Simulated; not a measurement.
# PrRh, PBE: a self-consistent calculation at fixed positions

Program: an electronic-structure code (development build), plane waves with its own PAW datasets. The cell is a known structure type with other elements put in, at an estimated volume. It was generated, and needn't be a real material.

## Input

Lengths are in Å, energies in eV and positions fractional. Keys for the starting density, mixing and convergence are left out.

```yaml
crystal:
  lattice:
    - [3.50867212, 0.0, 0.0]
    - [0.0, 3.50867212, 0.0]
    - [0.0, 0.0, 3.50867212]
  atoms:
    - { symbol: Pr, position: [0.0, 0.0, 0.0] }
    - { symbol: Rh, position: [0.5, 0.5, 0.5] }
kpoints:
  mp_grid: { grid: [5, 5, 5], shift: [0.5, 0.5, 0.5] }
magnetization:
  spin_polarized: false
scf:
  occupations: { method: fermi_dirac }
hamiltonian:
  pseudopotentials: { kind: paw }
  xc: pbe
basis:
  ecutwfc: 420
```

## Result

- Free energy: -13338.3441 eV per cell, -6669.1721 eV per atom (its zero depends on the PAW datasets)
- Energy extrapolated to zero smearing: -13338.1704 eV per cell
- Valence electrons: 30
- k-points at the start of the run: 10
- Spin: not polarised

Electrons near each atom are the smooth valence density's integral over a sphere (radii in Å: Pr 1.40, Rh 1.40). The spheres may overlap, only waves up to 11 Å⁻¹ are summed, and the values aren't ionic charges.

| Atom | Electrons |
|---|---|
| Pr 1 | 10.53 |
| Rh 2 | 16.20 |

Long-wave Fourier components of the smooth valence density, as the integral over the cell of the density times exp(-iG·r), in electrons:

| h k l | d, Å | Re | Im |
|---|---|---|---|
| 0 0 1 | 3.509 | -5.26 | 0.00 |
| 0 1 0 | 3.509 | -5.26 | 0.00 |
| 1 0 0 | 3.509 | -5.26 | 0.00 |
| 0 1 1 | 2.481 | 12.9 | 0.00 |
| 0 1 -1 | 2.481 | 12.9 | 0.00 |
| 1 0 1 | 2.481 | 12.9 | 0.00 |
| 1 0 -1 | 2.481 | 12.9 | 0.00 |
| 1 1 0 | 2.481 | 12.9 | 0.00 |
| 1 -1 0 | 2.481 | 12.9 | 0.00 |
| 1 1 1 | 2.026 | -4.20 | 0.00 |
| 1 1 -1 | 2.026 | -4.20 | 0.00 |
| 1 -1 1 | 2.026 | -4.20 | 0.00 |
| 1 -1 -1 | 2.026 | -4.20 | 0.00 |
| 0 0 2 | 1.754 | 6.73 | 0.00 |

This state isn't known to be the ground state. Spin polarisation was switched off, and a magnetic state may lie much lower.
